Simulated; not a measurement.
# Fe2Ni, PBE: a self-consistent calculation at fixed positions

Program: an electronic-structure code (development build), plane waves with its own PAW datasets. The cell is a known structure type with other elements put in, at an estimated volume. It was generated, and needn't be a real material.

## Input

Lengths are in Å, energies in eV and positions fractional. Keys for the starting density, mixing and convergence are left out.

```yaml
crystal:
  lattice:
    - [2.60634086, 0.0, 0.0]
    - [-1.30317043, 2.25715739, 0.0]
    - [0.0, 0.0, 6.38407555]
  atoms:
    - { symbol: Fe, position: [0.0, 0.0, 0.0], spin: 2.7, spin_axis: [0.0, 0.0, 1.0] }
    - { symbol: Ni, position: [0.333333333, 0.666666667, 0.333333333], spin: 1.35, spin_axis: [0.78301, 0.0, -0.62201] }
    - { symbol: Fe, position: [0.666666667, 0.333333333, 0.666666667], spin: 2.7, spin_axis: [-0.97408, 0.0, -0.22622] }
kpoints:
  mp_grid: { grid: [8, 8, 3], shift: [0.0, 0.0, 0.5] }
magnetization:
  noncollinear: true
  spin_orbit: false
scf:
  occupations: { method: gaussian, width: 0.2059 }
hamiltonian:
  pseudopotentials: { kind: paw }
  xc: pbe
basis:
  ecutwfc: 420
```

## Result

The moments were held by a constraint that the input above leaves out: spin_locking {"lock_directions": true}.

- Free energy: -14800.2620 eV per cell, -4933.4207 eV per atom (its zero depends on the PAW datasets)
- Energy extrapolated to zero smearing: -14800.2115 eV per cell
- Valence electrons: 50
- k-points at the start of the run: 25
- Spin: spinor wavefunctions
- Total spin moment of the cell: about (-2.5, 0.0, 2.0) μB

Electrons near each atom are the smooth valence density's integral over a sphere (radii in Å: Fe 1.40, Ni 1.38). The spheres may overlap, only waves up to 11 Å⁻¹ are summed, and the values aren't ionic charges. The spin moments are the program's own, under a smooth weight round each atom that overlaps its neighbours', so an atom can show some of a neighbour's spin and they needn't add up to the total.

| Atom | Electrons | Spin moment (x, y, z), μB |
|---|---|---|
| Fe 1 | 15.69 | -0.01, 0.00, 2.48 |
| Ni 2 | 17.69 | -0.02, 0.00, 0.01 |
| Fe 3 | 15.69 | -2.41, 0.00, -0.55 |

Long-wave Fourier components of the smooth valence density, as its integral over the cell times exp(-iG·r), in electrons:

| h k l | d, Å | Re | Im |
|---|---|---|---|
| 0 0 1 | 6.384 | -1.05 | -1.81 |
| 0 0 2 | 3.192 | -1.11 | 1.92 |
| 1 0 0 | 2.257 | -1.08 | -1.87 |
| 1 -1 0 | 2.257 | -1.08 | 1.87 |
| 0 1 0 | 2.257 | -1.08 | 1.87 |
| 1 0 1 | 2.128 | -1.07 | 1.86 |
| 1 0 -1 | 2.128 | 28.6 | 0.00 |
| 1 -1 1 | 2.128 | 28.6 | 0.00 |
| 1 -1 -1 | 2.128 | -1.07 | -1.86 |
| 0 1 1 | 2.128 | 28.6 | 0.00 |
| 0 1 -1 | 2.128 | -1.07 | -1.86 |
| 0 0 3 | 2.128 | 28.7 | 0.00 |
| 1 0 2 | 1.843 | 25.1 | 0.00 |
| 1 0 -2 | 1.843 | -1.01 | 1.75 |
